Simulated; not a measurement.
# RhLu, PBE: a self-consistent calculation at fixed positions

Program: an electronic-structure code (development build), plane waves with its own PAW datasets. The cell is a crystal's, with a point defect. It was generated, and needn't be a real material.

## Input

Lengths are in Å, energies in eV and positions fractional. Keys for the starting density, mixing and convergence are left out.

```yaml
crystal:
  lattice:
    - [3.327767, -0.030762, 0.006624]
    - [-0.030762, 3.302147, -0.082698]
    - [0.006624, -0.082698, 3.407516]
  atoms:
    - { symbol: Rh, position: [0.474999, 0.540547, 0.444013] }
    - { symbol: Lu, position: [0.821841, 0.023403, 0.925197] }
kpoints:
  mp_grid: { grid: [5, 6, 5], shift: [0.0, 0.0, 0.5] }
magnetization:
  spin_polarized: false
scf:
  occupations: { method: gaussian, width: 0.018 }
  lower_state_search: "off"
hamiltonian:
  pseudopotentials: { kind: paw }
  xc: pbe
basis:
  ecutwfc: 420
```

## Result

- Free energy: -21136.4942 eV per cell, -10568.2471 eV per atom (its zero depends on the PAW datasets)
- Energy extrapolated to zero smearing: -21136.4939 eV per cell
- Valence electrons: 42
- k-points at the start of the run: 76
- Spin: not polarised

Electrons near each atom are the smooth valence density's integral over a sphere (radii in Å: Rh 1.40, Lu 1.40). The spheres may overlap, only waves up to 11 Å⁻¹ are summed, and the values aren't ionic charges.

| Atom | Electrons |
|---|---|
| Rh 1 | 16.42 |
| Lu 2 | 23.21 |

Long-wave Fourier components of the smooth valence density, as the integral over the cell of the density times exp(-iG·r), in electrons:

| h k l | d, Å | Re | Im |
|---|---|---|---|
| 0 0 1 | 3.404 | 5.27 | 4.26 |
| 1 0 0 | 3.327 | -3.57 | 14.7 |
| 0 1 0 | 3.299 | 6.71 | 0.28 |
| 0 1 -1 | 2.430 | 19.3 | -13.6 |
| 1 0 1 | 2.383 | 7.13 | 18.8 |
| 1 0 -1 | 2.376 | 20.0 | 7.23 |
| 1 -1 0 | 2.365 | 12.1 | 17.3 |
| 1 1 0 | 2.321 | 16.3 | 11.1 |
| 0 1 1 | 2.313 | 21.7 | 5.32 |
| 1 -1 1 | 1.977 | -6.75 | 7.77 |
| 1 1 -1 | 1.948 | 5.01 | 8.65 |
| 1 -1 -1 | 1.909 | 2.23 | 8.18 |
| 1 1 1 | 1.890 | -4.30 | 10.2 |
| 0 0 2 | 1.702 | 9.88 | 11.5 |

This state isn't known to be the ground state.
